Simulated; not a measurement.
# Hf2Pt2, r2SCAN: a self-consistent calculation at fixed positions

Program: an electronic-structure code (development build), plane waves with its own PAW datasets. The cell is strained, with displaced atoms. It was generated, and needn't be a real material.

## Input

Lengths are in Å, energies in eV and positions fractional. Keys for the starting density, mixing and convergence are left out.

```yaml
crystal:
  lattice:
    - [6.409784, 0.025782, -0.027349]
    - [0.012891, 3.346896, -0.009163]
    - [-0.013675, -0.009163, 3.201452]
  atoms:
    - { symbol: Hf, position: [0.988521, 0.991218, 0.040738] }
    - { symbol: Hf, position: [0.497264, 0.030325, 0.043093] }
    - { symbol: Pt, position: [0.245631, 0.482344, 0.498879] }
    - { symbol: Pt, position: [0.729575, 0.491522, 0.473726] }
kpoints:
  mp_grid: { grid: [3, 5, 6], shift: [0.0, 0.0, 0.5] }
magnetization:
  spin_polarized: false
scf:
  occupations: { method: fermi_dirac }
  lower_state_search: "off"
hamiltonian:
  pseudopotentials: { kind: paw }
  xc: r2scan
basis:
  ecutwfc: 500
```

## Result

- Free energy: -56543.3257 eV per cell, -14135.8314 eV per atom (its zero depends on the PAW datasets)
- Energy extrapolated to zero smearing: -56543.2785 eV per cell
- Valence electrons: 88
- k-points at the start of the run: 45
- Spin: not polarised

Electrons near each atom are the smooth valence density's integral over a sphere (radii in Å: Hf 1.40, Pt 1.40). The spheres may overlap, only waves up to 11 Å⁻¹ are summed, and the values aren't ionic charges.

| Atom | Electrons |
|---|---|
| Hf 1 | 24.06 |
| Hf 2 | 24.20 |
| Pt 3 | 17.27 |
| Pt 4 | 17.36 |

Long-wave Fourier components of the smooth valence density, as its integral over the cell times exp(-iG·r), in electrons:

| h k l | d, Å | Re | Im |
|---|---|---|---|
| 1 0 0 | 6.410 | -1.67 | 1.15 |
| 0 1 0 | 3.347 | 13.0 | -4.51 |
| 2 0 0 | 3.205 | 13.3 | -0.37 |
| 0 0 1 | 3.201 | 12.0 | -11.5 |
| 1 1 0 | 2.976 | 0.57 | 5.26 |
| 1 -1 0 | 2.957 | 2.07 | -3.27 |
| 1 0 -1 | 2.874 | -0.86 | 0.65 |
| 1 0 1 | 2.854 | 2.90 | 1.60 |
| 2 1 0 | 2.324 | 43.6 | 4.41 |
| 0 1 -1 | 2.320 | 43.6 | 5.39 |
| 0 1 1 | 2.307 | 42.1 | -6.38 |
| 2 -1 0 | 2.306 | 43.6 | 5.55 |
| 2 0 -1 | 2.275 | 41.7 | 10.7 |
| 2 0 1 | 2.255 | 41.8 | -1.10 |

This state isn't known to be the ground state.
